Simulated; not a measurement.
# LuTl3, r2SCAN: a self-consistent calculation at fixed positions

Program: an electronic-structure code (development build), plane waves with its own PAW datasets. The cell is strained, with displaced atoms. It was generated, and needn't be a real material.

## Input

Lengths are in Å, energies in eV and positions fractional. Keys for the starting density, mixing and convergence are left out.

```yaml
crystal:
  lattice:
    - [4.821514, -0.066681, -0.020128]
    - [-0.066681, 4.756609, -0.035648]
    - [-0.020128, -0.035648, 4.633431]
  atoms:
    - { symbol: Lu, position: [0.022793, 0.946836, 0.073763] }
    - { symbol: Tl, position: [0.041692, 0.450903, 0.465255] }
    - { symbol: Tl, position: [0.467451, 0.074606, 0.458296] }
    - { symbol: Tl, position: [0.51428, 0.505288, 0.034856] }
kpoints:
  mp_grid: { grid: [4, 4, 4], shift: [0.0, 0.0, 0.5] }
magnetization:
  spin_polarized: false
scf:
  occupations: { method: fermi_dirac }
  lower_state_search: "off"
hamiltonian:
  pseudopotentials: { kind: paw }
  xc: r2scan
basis:
  ecutwfc: 500
```

## Result

- Free energy: -49118.9210 eV per cell, -12279.7302 eV per atom (its zero depends on the PAW datasets)
- Energy extrapolated to zero smearing: -49118.8921 eV per cell
- Valence electrons: 64
- k-points at the start of the run: 32
- Spin: not polarised

Electrons near each atom are the smooth valence density's integral over a sphere (radii in Å: Lu 1.40, Tl 1.40). The spheres may overlap, only waves up to 11 Å⁻¹ are summed, and the values aren't ionic charges.

| Atom | Electrons |
|---|---|
| Lu 1 | 22.81 |
| Tl 2 | 11.46 |
| Tl 3 | 11.47 |
| Tl 4 | 11.39 |

Long-wave Fourier components of the smooth valence density, as its integral over the cell times exp(-iG·r), in electrons:

| h k l | d, Å | Re | Im |
|---|---|---|---|
| 1 0 0 | 4.820 | 10.8 | -6.69 |
| 0 1 0 | 4.755 | 9.29 | -0.22 |
| 0 0 1 | 4.633 | 9.10 | -16.1 |
| 1 -1 0 | 3.433 | 11.3 | -9.56 |
| 1 0 -1 | 3.355 | 10.4 | 7.91 |
| 0 1 -1 | 3.344 | 6.93 | 17.4 |
| 1 1 0 | 3.339 | 10.2 | 4.10 |
| 1 0 1 | 3.325 | 6.60 | -4.27 |
| 0 1 1 | 3.293 | 9.53 | 4.87 |
| 1 -1 1 | 2.765 | 25.2 | -12.0 |
| 1 -1 -1 | 2.752 | 32.5 | -1.14 |
| 1 1 -1 | 2.731 | 30.4 | 6.26 |
| 1 1 1 | 2.687 | 32.9 | -4.77 |
| 2 0 0 | 2.410 | 28.6 | -5.68 |

This state isn't known to be the ground state.
